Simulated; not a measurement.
# H3CaNiAl2F6, PBE: a self-consistent calculation at fixed positions

Program: an electronic-structure code (development build), plane waves with its own PAW datasets. The cell is a stack of two films. It was generated, and needn't be a real material.

## Input

Lengths are in Å, energies in eV and positions fractional. Keys for the starting density, mixing and convergence are left out.

```yaml
crystal:
  lattice:
    - [5.212374, -7.6e-05, 0.097778]
    - [-2.552359, -4.450445, -0.052802]
    - [0.139088, 0.008142, 7.326592]
  atoms:
    - { symbol: H, position: [0.499078, 0.276974, 0.058753] }
    - { symbol: H, position: [0.970767, 0.743071, 0.07537] }
    - { symbol: H, position: [0.480137, 0.744296, 0.071539] }
    - { symbol: Ca, position: [0.978646, 0.258451, 0.067065] }
    - { symbol: Ni, position: [0.647885, 0.574478, 0.217888] }
    - { symbol: Al, position: [0.740674, 0.603137, 0.700234] }
    - { symbol: F, position: [0.937276, 0.99177, 0.797355] }
    - { symbol: F, position: [0.06876, 0.695284, 0.558879] }
    - { symbol: F, position: [0.886635, 0.46545, 0.887078] }
    - { symbol: F, position: [0.533387, 0.218142, 0.604794] }
    - { symbol: F, position: [0.409024, 0.528736, 0.828559] }
    - { symbol: F, position: [0.574097, 0.755154, 0.518322] }
    - { symbol: Al, position: [0.401535, 0.930496, 0.425223] }
kpoints:
  mp_grid: { grid: [4, 4, 3], shift: [0.5, 0.5, 0.0] }
magnetization:
  spin_polarized: false
scf:
  occupations: { method: fermi_dirac }
  lower_state_search: "off"
hamiltonian:
  pseudopotentials: { kind: paw }
  xc: pbe
basis:
  ecutwfc: 420
```

## Result

- Free energy: -13635.4000 eV per cell, -1048.8769 eV per atom (its zero depends on the PAW datasets)
- Energy extrapolated to zero smearing: -13635.3452 eV per cell
- Valence electrons: 79
- k-points at the start of the run: 24
- Spin: not polarised

Electrons near each atom are the smooth valence density's integral over a sphere (radii in Å: H 0.66, Ca 1.40, Ni 1.38, Al 1.40, F 0.96). The spheres may overlap, only waves up to 11 Å⁻¹ are summed, and the values aren't ionic charges.

| Atom | Electrons |
|---|---|
| H 1 | 0.56 |
| H 2 | 0.56 |
| H 3 | 0.54 |
| Ca 4 | 8.68 |
| Ni 5 | 17.32 |
| Al 6 | 3.79 |
| F 7 | 6.74 |
| F 8 | 6.80 |
| F 9 | 6.79 |
| F 10 | 6.78 |
| F 11 | 6.74 |
| F 12 | 6.79 |
| Al 13 | 3.25 |

Long-wave Fourier components of the smooth valence density, as its integral over the cell times exp(-iG·r), in electrons:

| h k l | d, Å | Re | Im |
|---|---|---|---|
| 0 0 1 | 7.323 | 3.58 | 3.90 |
| 1 0 0 | 4.520 | -4.87 | 18.7 |
| 1 -1 0 | 4.472 | 13.2 | -2.84 |
| 0 1 0 | 4.450 | -21.0 | 7.98 |
| 1 0 1 | 3.902 | 20.9 | 12.8 |
| 1 -1 1 | 3.875 | 2.33 | -0.78 |
| 0 1 -1 | 3.807 | -13.0 | -20.3 |
| 0 1 1 | 3.799 | -4.03 | -2.41 |
| 1 0 -1 | 3.793 | 2.66 | -4.00 |
| 1 -1 -1 | 3.761 | 8.66 | 15.9 |
| 0 0 2 | 3.661 | -4.00 | -9.24 |
| 1 0 2 | 2.890 | 10.0 | -2.94 |
| 1 -1 2 | 2.881 | -26.7 | 6.57 |
| 0 1 -2 | 2.831 | 8.84 | -1.21 |

This state isn't known to be the ground state.
